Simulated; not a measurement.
# O2Ag5SeNi, r2SCAN: a self-consistent calculation at fixed positions

Program: an electronic-structure code (development build), plane waves with its own PAW datasets. The cell is a known structure type with other elements put in, at an estimated volume. It was generated, and needn't be a real material.

## Input

Lengths are in Å, energies in eV and positions fractional. Keys for the starting density, mixing and convergence are left out.

```yaml
crystal:
  lattice:
    - [4.594183, 0.0, 0.0]
    - [0.0, 4.594183, 0.0]
    - [0.0, 0.0, 8.163237]
  atoms:
    - { symbol: O, position: [0.0, 0.0, 0.2191] }
    - { symbol: O, position: [0.0, 0.0, 0.7809] }
    - { symbol: Ag, position: [0.0, 0.5, 0.2575] }
    - { symbol: Ag, position: [0.5, 0.0, 0.2575] }
    - { symbol: Ag, position: [0.0, 0.5, 0.7425] }
    - { symbol: Ag, position: [0.5, 0.0, 0.7425] }
    - { symbol: Se, position: [0.5, 0.5, 0.5] }
    - { symbol: Ag, position: [0.0, 0.0, 0.5] }
    - { symbol: Ni, position: [0.0, 0.0, 0.0] }
kpoints:
  mp_grid: { grid: [4, 4, 3], shift: [0.5, 0.5, 0.0] }
magnetization:
  spin_polarized: false
scf:
  occupations: { method: fermi_dirac }
  lower_state_search: "off"
hamiltonian:
  pseudopotentials: { kind: paw }
  xc: r2scan
basis:
  ecutwfc: 500
```

## Result

- Free energy: -50475.1674 eV per cell, -5608.3519 eV per atom (its zero depends on the PAW datasets)
- Energy extrapolated to zero smearing: -50475.0753 eV per cell
- Valence electrons: 141
- k-points at the start of the run: 6
- Spin: not polarised

Electrons near each atom are the smooth valence density's integral over a sphere (radii in Å: O 0.95, Ag 1.40, Se 1.40, Ni 1.38). The spheres may overlap, only waves up to 11 Å⁻¹ are summed, and the values aren't ionic charges.

| Atom | Electrons |
|---|---|
| O 1 | 5.66 |
| O 2 | 5.66 |
| Ag 3 | 17.92 |
| Ag 4 | 17.92 |
| Ag 5 | 17.92 |
| Ag 6 | 17.92 |
| Se 7 | 14.87 |
| Ag 8 | 17.98 |
| Ni 9 | 18.12 |

Long-wave Fourier components of the smooth valence density, as its integral over the cell times exp(-iG·r), in electrons:

| h k l | d, Å | Re | Im |
|---|---|---|---|
| 0 0 1 | 8.163 | -16.8 | 0.00 |
| 0 1 0 | 4.594 | 28.7 | 0.00 |
| 1 0 0 | 4.594 | 28.7 | 0.00 |
| 0 0 2 | 4.082 | -26.1 | 0.00 |
| 0 1 1 | 4.004 | 14.9 | 0.00 |
| 0 1 -1 | 4.004 | 14.9 | 0.00 |
| 1 0 1 | 4.004 | 14.9 | 0.00 |
| 1 0 -1 | 4.004 | 14.9 | 0.00 |
| 1 1 0 | 3.249 | -5.33 | 0.00 |
| 1 -1 0 | 3.249 | -5.33 | 0.00 |
| 0 1 2 | 3.051 | 7.24 | 0.00 |
| 0 1 -2 | 3.051 | 7.24 | 0.00 |
| 1 0 2 | 3.051 | 7.24 | 0.00 |
| 1 0 -2 | 3.051 | 7.24 | 0.00 |

This state isn't known to be the ground state.
